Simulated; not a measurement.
# NiBe15O16, PBEsol +U: a self-consistent calculation at fixed positions

Program: an electronic-structure code (development build), plane waves with its own PAW datasets. The cell is a crystal's, with a point defect. It was generated, and needn't be a real material.

## Input

Lengths are in Å, energies in eV and positions fractional. Keys for the starting density, mixing and convergence are left out.

```yaml
crystal:
  lattice:
    - [5.42916985, 0.0, 0.0]
    - [-2.71458492, 4.70179901, 0.0]
    - [0.0, 0.0, 8.7681093]
  atoms:
    - { symbol: Ni, position: [0.166666667, 0.833333333, 0.0], spin: 2.0 }
    - { symbol: Be, position: [0.166666667, 0.833333333, 0.5] }
    - { symbol: Be, position: [0.166666667, 0.333333333, 0.0] }
    - { symbol: Be, position: [0.166666667, 0.333333333, 0.5] }
    - { symbol: Be, position: [0.666666667, 0.833333333, 0.0] }
    - { symbol: Be, position: [0.666666667, 0.833333333, 0.5] }
    - { symbol: Be, position: [0.666666667, 0.333333333, 0.0] }
    - { symbol: Be, position: [0.666666667, 0.333333333, 0.5] }
    - { symbol: Be, position: [0.333333333, 0.666666667, 0.25] }
    - { symbol: Be, position: [0.333333333, 0.666666667, 0.75] }
    - { symbol: Be, position: [0.333333333, 0.166666667, 0.25] }
    - { symbol: Be, position: [0.333333333, 0.166666667, 0.75] }
    - { symbol: Be, position: [0.833333333, 0.666666667, 0.25] }
    - { symbol: Be, position: [0.833333333, 0.666666667, 0.75] }
    - { symbol: Be, position: [0.833333333, 0.166666667, 0.25] }
    - { symbol: Be, position: [0.833333333, 0.166666667, 0.75] }
    - { symbol: O, position: [0.166666667, 0.833333333, 0.188792399] }
    - { symbol: O, position: [0.166666667, 0.833333333, 0.6895] }
    - { symbol: O, position: [0.166666667, 0.333333333, 0.1895] }
    - { symbol: O, position: [0.166666667, 0.333333333, 0.6895] }
    - { symbol: O, position: [0.666666667, 0.833333333, 0.1895] }
    - { symbol: O, position: [0.666666667, 0.833333333, 0.6895] }
    - { symbol: O, position: [0.666666667, 0.333333333, 0.1895] }
    - { symbol: O, position: [0.666666667, 0.333333333, 0.6895] }
    - { symbol: O, position: [0.333333333, 0.666666667, 0.4395] }
    - { symbol: O, position: [0.332708379, 0.667291621, 0.939726858] }
    - { symbol: O, position: [0.333333333, 0.166666667, 0.4395] }
    - { symbol: O, position: [0.332708379, 0.165416758, 0.939726858] }
    - { symbol: O, position: [0.833333333, 0.666666667, 0.4395] }
    - { symbol: O, position: [0.834583242, 0.667291621, 0.939726858] }
    - { symbol: O, position: [0.833333333, 0.166666667, 0.4395] }
    - { symbol: O, position: [0.833333333, 0.166666667, 0.9395] }
kpoints:
  mp_grid: { grid: [4, 4, 2], shift: [0.0, 0.0, 0.0] }
magnetization:
  spin_polarized: true
scf:
  occupations: { method: fermi_dirac, width: 0.0764 }
hamiltonian:
  pseudopotentials: { kind: paw }
  xc: pbesol
  hubbard:
    projectors: all-electron-ortho-atomic
    sites: [{ species: Ni, l: d, u_eff: 6.22 }]
basis:
  ecutwfc: 420
```

## Result

- Free energy: -16171.7422 eV per cell, -505.3669 eV per atom (its zero depends on the PAW datasets)
- Energy extrapolated to zero smearing: -16171.7422 eV per cell
- Valence electrons: 144
- k-points at the start of the run: 20 (the crystal's symmetry wasn't imposed)
- Spin: collinear
- Total spin moment of the cell: about 2.0 μB

Electrons near each atom are the smooth valence density's integral over a sphere (radii in Å: Ni 1.38, Be 1.31, O 0.95). The spheres may overlap, only waves up to 11 Å⁻¹ are summed, and the values aren't ionic charges. The spin moments are the program's own, from other spheres that don't overlap.

| Atom | Electrons | Spin moment, μB |
|---|---|---|
| Ni 1 | 21.15 | 1.41 |
| Be 2 | 4.32 | 0.00 |
| Be 3 | 4.33 | 0.00 |
| Be 4 | 4.32 | 0.00 |
| Be 5 | 4.32 | 0.00 |
| Be 6 | 4.32 | 0.00 |
| Be 7 | 4.33 | 0.00 |
| Be 8 | 4.32 | 0.00 |
| Be 9 | 4.33 | 0.00 |
| Be 10 | 4.33 | 0.00 |
| Be 11 | 4.33 | 0.00 |
| Be 12 | 4.33 | 0.00 |
| Be 13 | 4.33 | 0.00 |
| Be 14 | 4.33 | 0.00 |
| Be 15 | 4.32 | 0.00 |
| Be 16 | 4.32 | 0.00 |
| O 17 | 6.03 | 0.06 |
| O 18 | 5.91 | 0.01 |
| O 19 | 5.91 | 0.00 |
| O 20 | 5.91 | 0.00 |
| O 21 | 5.91 | 0.00 |
| O 22 | 5.91 | 0.00 |
| O 23 | 5.91 | 0.00 |
| O 24 | 5.91 | 0.00 |
| O 25 | 5.90 | 0.00 |
| O 26 | 6.03 | 0.06 |
| O 27 | 5.90 | 0.00 |
| O 28 | 6.04 | 0.04 |
| O 29 | 5.90 | 0.00 |
| O 30 | 6.03 | 0.06 |
| O 31 | 5.90 | 0.00 |
| O 32 | 5.91 | 0.00 |

Eigenvalues of the Hubbard occupation matrices (spin up; spin down):

- Ni 1 3d: 0.98 0.98 0.98 0.99 0.99; 0.21 0.21 0.97 0.99 0.99

Long-wave Fourier components of the smooth valence density, as its integral over the cell times exp(-iG·r), in electrons:

| h k l | d, Å | Re | Im |
|---|---|---|---|
| 0 0 1 | 8.768 | 15.6 | -0.01 |
| 1 0 0 | 4.702 | 7.35 | -12.7 |
| 0 1 0 | 4.702 | 7.30 | 12.7 |
| 1 -1 0 | 4.702 | -7.35 | -12.7 |
| 0 0 2 | 4.384 | 14.5 | -0.04 |
| 1 0 1 | 4.144 | 7.18 | -12.4 |
| 1 0 -1 | 4.144 | 7.18 | -12.4 |
| 0 1 1 | 4.144 | 7.14 | 12.4 |
| 0 1 -1 | 4.144 | 7.13 | 12.4 |
| 1 -1 1 | 4.144 | -7.18 | -12.4 |
| 1 -1 -1 | 4.144 | -7.18 | -12.4 |
| 1 0 2 | 3.206 | 6.68 | -11.6 |
| 1 0 -2 | 3.206 | 6.69 | -11.5 |
| 0 1 2 | 3.206 | 6.66 | 11.6 |

This state isn't known to be the ground state.
